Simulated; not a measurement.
# Bi6S, a composed functional: a self-consistent calculation at fixed positions

Program: an electronic-structure code (development build), plane waves with its own PAW datasets. The system is an isolated atom, molecule or cluster in a periodic box.

## Input

Lengths are in Å, energies in eV and positions fractional. Keys for the starting density, mixing and convergence are left out.

```yaml
crystal:
  lattice:
    - [14.12696, 0.0, 0.0]
    - [0.0, 14.12696, 0.0]
    - [0.0, 0.0, 14.12696]
  atoms:
    - { symbol: Bi, position: [0.423183996, 0.330231636, 0.398988067] }
    - { symbol: Bi, position: [0.360407436, 0.470112213, 0.65667157] }
    - { symbol: Bi, position: [0.360407436, 0.62343362, 0.398988067] }
    - { symbol: Bi, position: [0.639592564, 0.37656638, 0.601011933] }
    - { symbol: Bi, position: [0.639592564, 0.529887787, 0.34332843] }
    - { symbol: Bi, position: [0.576816004, 0.669768364, 0.601011933] }
    - { symbol: S, position: [0.5, 0.5, 0.5] }
kpoints:
  mp_grid: { grid: [1, 1, 1], shift: [0.0, 0.0, 0.0] }
magnetization:
  spin_polarized: false
scf:
  occupations: { method: gaussian, width: 0.0257 }
  lower_state_search: "off"
hamiltonian:
  pseudopotentials: { kind: paw }
  xc: { exchange: r2scan, correlation: pbe }
basis:
  ecutwfc: 500
```

## Result

- Free energy: -75345.4534 eV per cell, -10763.6362 eV per atom (its zero depends on the PAW datasets)
- Energy extrapolated to zero smearing: -75345.4367 eV per cell
- Valence electrons: 96
- k-points at the start of the run: 1
- Spin: not polarised

Electrons near each atom are the smooth valence density's integral over a sphere (radii in Å: Bi 1.40, S 1.32). The spheres may overlap, only waves up to 11 Å⁻¹ are summed, and the values aren't ionic charges.

| Atom | Electrons |
|---|---|
| Bi 1 | 12.57 |
| Bi 2 | 12.57 |
| Bi 3 | 12.57 |
| Bi 4 | 12.57 |
| Bi 5 | 12.57 |
| Bi 6 | 12.57 |
| S 7 | 5.13 |

Long-wave Fourier components of the smooth valence density, as its integral over the cell times exp(-iG·r), in electrons:

| h k l | d, Å | Re | Im |
|---|---|---|---|
| 0 0 1 | 14.127 | -68.5 | 0.00 |
| 0 1 0 | 14.127 | -68.9 | 0.00 |
| 1 0 0 | 14.127 | -68.6 | 0.00 |
| 0 1 1 | 9.989 | 49.2 | 0.00 |
| 0 1 -1 | 9.989 | 46.4 | 0.00 |
| 1 0 1 | 9.989 | 47.4 | 0.00 |
| 1 0 -1 | 9.989 | 52.3 | 0.00 |
| 1 1 0 | 9.989 | 47.7 | 0.00 |
| 1 -1 0 | 9.989 | 48.3 | 0.00 |
| 1 1 1 | 8.156 | -36.7 | 0.00 |
| 1 1 -1 | 8.156 | -32.7 | 0.00 |
| 1 -1 1 | 8.156 | -40.2 | 0.00 |
| 1 -1 -1 | 8.156 | -26.4 | 0.00 |
| 0 0 2 | 7.064 | 10.8 | 0.00 |

This state isn't known to be the ground state.
